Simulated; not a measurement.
# Ta2ZrV3, PBE with spin-orbit coupling: a self-consistent calculation at fixed positions

Program: an electronic-structure code (development build), plane waves with its own PAW datasets. The cell is a crystal's, with a point defect. It was generated, and needn't be a real material.

## Input

Lengths are in Å, energies in eV and positions fractional. Keys for the starting density, mixing and convergence are left out.

```yaml
crystal:
  lattice:
    - [0.028667, 3.62177, 3.648431]
    - [3.694481, -0.013428, 3.690525]
    - [3.68492, 3.654304, -0.003867]
  atoms:
    - { symbol: Ta, position: [0.004124, 0.985451, 0.008471] }
    - { symbol: Ta, position: [0.248884, 0.247941, 0.261778] }
    - { symbol: Zr, position: [0.626812, 0.614231, 0.629363] }
    - { symbol: V, position: [0.130608, 0.633137, 0.619056], spin: 2, spin_axis: [0.71005, 0.70415, -0.00075] }
    - { symbol: V, position: [0.635051, 0.622424, 0.109289], spin: 2, spin_axis: [0.71005, 0.70415, -0.00075] }
    - { symbol: V, position: [0.623832, 0.127228, 0.630527], spin: 2, spin_axis: [0.71005, 0.70415, -0.00075] }
kpoints:
  mp_grid: { grid: [4, 4, 4], shift: [0.5, 0.5, 0.0] }
magnetization:
  noncollinear: true
  spin_orbit: true
scf:
  occupations: { method: fermi_dirac, width: 0.0338 }
hamiltonian:
  pseudopotentials: { kind: paw_fr }
  xc: pbe
basis:
  ecutwfc: 420
```

## Result

- Free energy: -32830.9237 eV per cell, -5471.8206 eV per atom (its zero depends on the PAW datasets)
- Energy extrapolated to zero smearing: -32830.9075 eV per cell
- Valence electrons: 77
- k-points at the start of the run: 64
- Spin: spinor wavefunctions, with every site's spin moment under 0.01 μB

Electrons near each atom are the smooth valence density's integral over a sphere (radii in Å: Ta 1.40, Zr 1.40, V 1.40). The spheres may overlap, only waves up to 11 Å⁻¹ are summed, and the values aren't ionic charges.

| Atom | Electrons |
|---|---|
| Ta 1 | 11.06 |
| Ta 2 | 11.06 |
| Zr 3 | 10.72 |
| V 4 | 12.54 |
| V 5 | 12.51 |
| V 6 | 12.50 |

Long-wave Fourier components of the smooth valence density, as its integral over the cell times exp(-iG·r), in electrons:

| h k l | d, Å | Re | Im |
|---|---|---|---|
| 0 1 0 | 4.255 | -4.20 | 4.63 |
| 0 0 1 | 4.241 | -3.90 | 4.48 |
| 1 1 1 | 4.235 | -6.80 | -6.29 |
| 1 0 0 | 4.191 | -3.75 | 4.01 |
| 0 1 1 | 3.675 | -0.46 | 2.89 |
| 1 1 0 | 3.671 | 0.83 | 2.52 |
| 1 0 1 | 3.644 | -0.92 | 2.08 |
| 1 2 1 | 2.611 | 13.2 | 0.03 |
| 0 1 -1 | 2.603 | 8.24 | 1.52 |
| 1 1 2 | 2.595 | 13.2 | -2.66 |
| 1 0 -1 | 2.584 | 8.30 | 2.69 |
| 1 -1 0 | 2.581 | 8.12 | -1.90 |
| 2 1 1 | 2.570 | 13.0 | -0.12 |
| 1 2 0 | 2.225 | 10.5 | 12.8 |

This state isn't known to be the ground state.
